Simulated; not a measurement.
# Ba2WNiO5, PBE: a self-consistent calculation at fixed positions

Program: an electronic-structure code (development build), plane waves with its own PAW datasets. The cell is a crystal's, with a point defect. It was generated, and needn't be a real material.

## Input

Lengths are in Å, energies in eV and positions fractional. Keys for the starting density, mixing and convergence are left out.

```yaml
crystal:
  lattice:
    - [4.1e-05, 3.919359, 3.941356]
    - [4.142469, -0.100627, 4.042024]
    - [4.111477, 3.989035, -0.069635]
  atoms:
    - { symbol: Ba, position: [0.238711, 0.222488, 0.266387] }
    - { symbol: Ba, position: [0.728995, 0.79423, 0.709212] }
    - { symbol: W, position: [0.025083, 0.977573, 0.996012] }
    - { symbol: Ni, position: [0.491348, 0.479798, 0.517049] }
    - { symbol: O, position: [0.762452, 0.245221, 0.258883] }
    - { symbol: O, position: [0.247915, 0.773717, 0.70834] }
    - { symbol: O, position: [0.754617, 0.258583, 0.745054] }
    - { symbol: O, position: [0.233702, 0.251947, 0.756126] }
    - { symbol: O, position: [0.752057, 0.764237, 0.226939] }
kpoints:
  mp_grid: { grid: [4, 4, 4], shift: [0.0, 0.0, 0.0] }
magnetization:
  spin_polarized: false
scf:
  occupations: { method: methfessel_paxton, width: 0.0223 }
  lower_state_search: "off"
hamiltonian:
  pseudopotentials: { kind: paw }
  xc: pbe
total_charge: 1
basis:
  ecutwfc: 420
```

## Result

- Free energy: -30976.1767 eV per cell, -3441.7974 eV per atom (its zero depends on the PAW datasets)
- Energy extrapolated to zero smearing: -30976.1767 eV per cell
- Valence electrons: 81
- k-points at the start of the run: 36
- Spin: not polarised

Electrons near each atom are the smooth valence density's integral over a sphere (radii in Å: Ba 1.40, W 1.40, Ni 1.38, O 0.95). The spheres may overlap, only waves up to 11 Å⁻¹ are summed, and the values aren't ionic charges.

| Atom | Electrons |
|---|---|
| Ba 1 | 7.39 |
| Ba 2 | 7.39 |
| W 3 | 12.48 |
| Ni 4 | 17.66 |
| O 5 | 5.59 |
| O 6 | 5.63 |
| O 7 | 5.59 |
| O 8 | 5.66 |
| O 9 | 5.62 |

Long-wave Fourier components of the smooth valence density, as its integral over the cell times exp(-iG·r), in electrons:

| h k l | d, Å | Re | Im |
|---|---|---|---|
| 0 1 0 | 4.769 | -1.57 | -6.28 |
| 0 0 1 | 4.721 | -8.51 | 7.05 |
| 1 0 0 | 4.610 | -4.75 | 3.01 |
| 1 1 1 | 4.610 | -6.60 | 4.27 |
| 0 1 1 | 4.127 | 18.7 | 1.04 |
| 1 1 0 | 4.024 | 18.8 | 0.74 |
| 1 0 1 | 4.002 | 29.1 | -2.06 |
| 0 1 -1 | 2.899 | 21.0 | 2.94 |
| 1 2 1 | 2.892 | 12.9 | 4.14 |
| 1 -1 0 | 2.884 | 21.4 | -1.49 |
| 1 0 -1 | 2.870 | 13.1 | 2.05 |
| 1 1 2 | 2.862 | 21.9 | 1.12 |
| 2 1 1 | 2.779 | 20.8 | 1.49 |
| 0 2 1 | 2.496 | -8.50 | -3.83 |

This state isn't known to be the ground state.
